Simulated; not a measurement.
# Mg3Sb2, a composed functional: a self-consistent calculation at fixed positions

Program: an electronic-structure code (development build), plane waves with its own PAW datasets. The cell is strained, with displaced atoms. It was generated, and needn't be a real material.

## Input

Lengths are in Å, energies in eV and positions fractional. Keys for the starting density, mixing and convergence are left out.

```yaml
crystal:
  lattice:
    - [4.520675, -0.001226, 0.004024]
    - [-2.2614, 3.922236, -0.00307]
    - [0.006362, -0.001931, 7.116102]
  atoms:
    - { symbol: Mg, position: [0.25945, 0.66447, 0.597056] }
    - { symbol: Mg, position: [0.664404, 0.321487, 0.348395] }
    - { symbol: Sb, position: [0.321625, 0.664227, 0.248999] }
    - { symbol: Sb, position: [0.685862, 0.325427, 0.749342] }
    - { symbol: Mg, position: [0.975661, 0.014836, 0.969928] }
kpoints:
  mp_grid: { grid: [5, 5, 3], shift: [0.0, 0.0, 0.5] }
magnetization:
  spin_polarized: false
scf:
  occupations: { method: fermi_dirac }
  lower_state_search: "off"
hamiltonian:
  pseudopotentials: { kind: paw }
  xc:
    exchange: { pbe: { weight: 1.0, kappa: 1.069, mu: 0.183 } }
    correlation: pbesol
basis:
  ecutwfc: 420
```

## Result

- Free energy: -18696.7982 eV per cell, -3739.3596 eV per atom (its zero depends on the PAW datasets)
- Energy extrapolated to zero smearing: -18696.7972 eV per cell
- Valence electrons: 60
- k-points at the start of the run: 38
- Spin: not polarised

Electrons near each atom are the smooth valence density's integral over a sphere (radii in Å: Mg 1.40, Sb 1.40). The spheres may overlap, only waves up to 11 Å⁻¹ are summed, and the values aren't ionic charges.

| Atom | Electrons |
|---|---|
| Mg 1 | 9.19 |
| Mg 2 | 9.08 |
| Sb 3 | 13.41 |
| Sb 4 | 13.36 |
| Mg 5 | 8.68 |

Long-wave Fourier components of the smooth valence density, as its integral over the cell times exp(-iG·r), in electrons:

| h k l | d, Å | Re | Im |
|---|---|---|---|
| 0 0 1 | 7.116 | -3.84 | -0.49 |
| 0 1 0 | 3.922 | -10.2 | -1.40 |
| 1 -1 0 | 3.918 | -16.2 | 0.52 |
| 1 0 0 | 3.916 | -5.74 | 0.33 |
| 0 0 2 | 3.558 | -13.3 | 2.70 |
| 0 1 -1 | 3.435 | 3.90 | -4.40 |
| 1 -1 1 | 3.434 | 22.7 | 2.33 |
| 0 1 1 | 3.434 | 20.6 | 0.47 |
| 1 0 1 | 3.433 | 0.92 | 8.14 |
| 1 -1 -1 | 3.429 | 6.44 | 1.76 |
| 1 0 -1 | 3.429 | 18.6 | -1.30 |
| 1 -1 2 | 2.636 | 22.7 | 8.31 |
| 0 1 -2 | 2.636 | 2.27 | 0.62 |
| 1 0 2 | 2.635 | 1.53 | -3.76 |

This state isn't known to be the ground state.
